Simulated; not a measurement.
# S4Gd2, a composed functional: a self-consistent calculation at fixed positions

Program: an electronic-structure code (development build), plane waves with its own PAW datasets. The cell is a known structure type with other elements put in, at an estimated volume. It was generated, and needn't be a real material.

## Input

Lengths are in Å, energies in eV and positions fractional. Keys for the starting density, mixing and convergence are left out.

```yaml
crystal:
  lattice:
    - [0.0, 4.03263, 4.03263]
    - [4.03263, 0.0, 4.03263]
    - [4.03263, 4.03263, 0.0]
  atoms:
    - { symbol: S, position: [0.625, 0.625, 0.625] }
    - { symbol: S, position: [0.125, 0.625, 0.625] }
    - { symbol: S, position: [0.625, 0.625, 0.125] }
    - { symbol: S, position: [0.625, 0.125, 0.625] }
    - { symbol: Gd, position: [0.0, 0.0, 0.0] }
    - { symbol: Gd, position: [0.25, 0.25, 0.25] }
kpoints:
  mp_grid: { grid: [2, 2, 2], shift: [0, 0, 0] }
magnetization:
  spin_polarized: false
scf:
  occupations: { method: fermi_dirac }
hamiltonian:
  pseudopotentials: { kind: paw }
  xc: { preset: r2scan0, exx: 0.375 }
basis:
  ecutwfc: 500
```

## Result

The hybrid ran on the mesh above. Its free energy and density were then corrected to a 4×4×4 mesh, by adding the change that an r2SCAN run showed between the two meshes.

- Free energy: -22289.7414 eV per cell, -3714.9569 eV per atom (its zero depends on the PAW datasets)
- Valence electrons: 60
- Spin: not polarised

Electrons near each atom are the smooth valence density's integral over a sphere (radii in Å: S 1.32, Gd 1.40). The spheres may overlap, only waves up to 11 Å⁻¹ are summed, and the values aren't ionic charges.

| Atom | Electrons |
|---|---|
| S 1 | 5.16 |
| S 2 | 5.16 |
| S 3 | 5.16 |
| S 4 | 5.16 |
| Gd 5 | 15.80 |
| Gd 6 | 15.80 |

Long-wave Fourier components of the smooth valence density, as its integral over the cell times exp(-iG·r), in electrons:

| h k l | d, Å | Re | Im |
|---|---|---|---|
| 0 0 1 | 4.657 | 7.71 | -7.71 |
| 0 1 0 | 4.657 | 7.71 | -7.71 |
| 1 0 0 | 4.657 | 7.71 | -7.71 |
| 1 1 1 | 4.657 | 7.71 | 7.71 |
| 0 1 -1 | 2.852 | 20.2 | 0.00 |
| 1 0 -1 | 2.852 | 20.2 | 0.00 |
| 1 1 2 | 2.852 | 20.2 | 0.00 |
| 1 2 1 | 2.852 | 20.2 | 0.00 |
| 1 -1 0 | 2.852 | 20.2 | 0.00 |
| 2 1 1 | 2.852 | 20.2 | 0.00 |
| 0 1 2 | 2.432 | 11.2 | 11.2 |
| 0 2 1 | 2.432 | 11.2 | 11.2 |
| 1 0 2 | 2.432 | 11.2 | 11.2 |
| 1 1 -1 | 2.432 | 11.2 | -11.2 |

This state isn't known to be the ground state.
